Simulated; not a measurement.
# PdO, a composed functional: a self-consistent calculation at fixed positions

Program: an electronic-structure code (development build), plane waves with its own PAW datasets. The cell matches entry 1011329 of the Crystallography Open Database, at 1.023 times its volume per atom.

## Input

Lengths are in Å, energies in eV and positions fractional. Keys for the starting density, mixing and convergence are left out.

```yaml
crystal:
  lattice:
    - [3.022875, 0.0, 0.0]
    - [0.0, 3.022875, 0.0]
    - [0.0, 0.0, 5.23965]
  atoms:
    - { symbol: Pd, position: [0.0, 0.0, 0.0], spin: 1.0 }
    - { symbol: O, position: [0.5, 0.5, 0.5] }
kpoints:
  mp_grid: { grid: [6, 6, 4], shift: [0, 0, 0] }
magnetization:
  spin_polarized: true
scf:
  occupations: { method: gaussian, width: 0.167 }
hamiltonian:
  pseudopotentials: { kind: paw }
  xc: { preset: r2scan0, exx: 0.117 }
basis:
  ecutwfc: 500
```

## Result

- Free energy: -7546.7589 eV per cell, -3773.3794 eV per atom (its zero depends on the PAW datasets)
- Energy extrapolated to zero smearing: -7546.7570 eV per cell
- Valence electrons: 24
- k-points at the start of the run: 30
- Spin: collinear
- Total spin moment of the cell: about 2.0 μB

Electrons near each atom are the smooth valence density's integral over a sphere (radii in Å: Pd 1.40, O 0.95). The spheres may overlap, only waves up to 11 Å⁻¹ are summed, and the values aren't ionic charges. The spin moments are the program's own, from other spheres that don't overlap.

| Atom | Electrons | Spin moment, μB |
|---|---|---|
| Pd 1 | 16.81 | 0.53 |
| O 2 | 5.12 | 1.58 |

Long-wave Fourier components of the smooth valence density, as the integral over the cell of the density times exp(-iG·r), in electrons:

| h k l | d, Å | Re | Im |
|---|---|---|---|
| 0 0 1 | 5.240 | 9.96 | 0.00 |
| 0 1 0 | 3.023 | 7.43 | 0.00 |
| 1 0 0 | 3.023 | 7.24 | 0.00 |
| 0 0 2 | 2.620 | 14.2 | 0.00 |
| 0 1 1 | 2.618 | 14.2 | 0.00 |
| 0 1 -1 | 2.618 | 14.2 | 0.00 |
| 1 0 1 | 2.618 | 14.3 | 0.00 |
| 1 0 -1 | 2.618 | 14.3 | 0.00 |
| 1 1 0 | 2.138 | 11.5 | 0.00 |
| 1 -1 0 | 2.138 | 11.5 | 0.00 |
| 0 1 2 | 1.980 | 4.83 | 0.00 |
| 0 1 -2 | 1.980 | 4.83 | 0.00 |
| 1 0 2 | 1.980 | 4.68 | 0.00 |
| 1 0 -2 | 1.980 | 4.68 | 0.00 |

This state isn't known to be the ground state.
